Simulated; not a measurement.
# Br2Sb2Se4Mn2, PBE: a self-consistent calculation at fixed positions

Program: an electronic-structure code (development build), plane waves with its own PAW datasets. The cell is a known structure type with other elements put in, at an estimated volume. It was generated, and needn't be a real material.

## Input

Lengths are in Å, energies in eV and positions fractional. Keys for the starting density, mixing and convergence are left out.

```yaml
crystal:
  lattice:
    - [0.0, 3.919229, 0.0]
    - [6.466986, -1.959615, 0.0]
    - [0.217495, 0.0, -9.810474]
  atoms:
    - { symbol: Br, position: [0.36336, 0.72672, 0.9229] }
    - { symbol: Br, position: [0.63664, 0.27328, 0.0771] }
    - { symbol: Sb, position: [0.29385, 0.5877, 0.31524] }
    - { symbol: Sb, position: [0.70615, 0.4123, 0.68476] }
    - { symbol: Se, position: [0.07442, 0.14884, 0.74199] }
    - { symbol: Se, position: [0.92558, 0.85116, 0.25801] }
    - { symbol: Se, position: [0.3611, 0.7222, 0.55477] }
    - { symbol: Se, position: [0.6389, 0.2778, 0.44523] }
    - { symbol: Mn, position: [0.0, 0.0, 0.5] }
    - { symbol: Mn, position: [0.0, 0.0, 0.0] }
kpoints:
  mp_grid: { grid: [5, 3, 2], shift: [0.0, 0.0, 0.5] }
magnetization:
  spin_polarized: false
scf:
  occupations: { method: fermi_dirac }
  lower_state_search: "off"
hamiltonian:
  pseudopotentials: { kind: paw }
  xc: pbe
total_charge: 2
basis:
  ecutwfc: 420
```

## Result

- Free energy: -48225.5608 eV per cell, -4822.5561 eV per atom (its zero depends on the PAW datasets)
- Energy extrapolated to zero smearing: -48225.2611 eV per cell
- Valence electrons: 136
- k-points at the start of the run: 15
- Spin: not polarised

Electrons near each atom are the smooth valence density's integral over a sphere (radii in Å: Br 1.40, Sb 1.40, Se 1.40, Mn 1.40). The spheres may overlap, only waves up to 11 Å⁻¹ are summed, and the values aren't ionic charges.

| Atom | Electrons |
|---|---|
| Br 1 | 5.87 |
| Br 2 | 5.87 |
| Sb 3 | 12.93 |
| Sb 4 | 12.93 |
| Se 5 | 14.92 |
| Se 6 | 14.92 |
| Se 7 | 14.92 |
| Se 8 | 14.92 |
| Mn 9 | 14.04 |
| Mn 10 | 13.77 |

Long-wave Fourier components of the smooth valence density, as its integral over the cell times exp(-iG·r), in electrons:

| h k l | d, Å | Re | Im |
|---|---|---|---|
| 0 0 1 | 9.810 | -30.1 | 0.00 |
| 0 1 0 | 6.465 | 15.6 | 0.00 |
| 0 1 1 | 5.454 | 30.6 | 0.00 |
| 0 1 -1 | 5.344 | -9.33 | 0.00 |
| 0 0 2 | 4.905 | 9.11 | 0.00 |
| 0 1 2 | 3.950 | 15.8 | 0.00 |
| 0 1 -2 | 3.867 | 18.0 | 0.00 |
| 1 0 0 | 3.751 | 18.5 | 0.00 |
| 1 -1 0 | 3.751 | 18.5 | 0.00 |
| 1 0 1 | 3.511 | 13.1 | 0.00 |
| 1 -1 -1 | 3.511 | 13.1 | 0.00 |
| 1 0 -1 | 3.496 | 9.19 | 0.00 |
| 1 -1 1 | 3.496 | 9.19 | 0.00 |
| 0 0 3 | 3.270 | 10.1 | 0.00 |

This state isn't known to be the ground state.
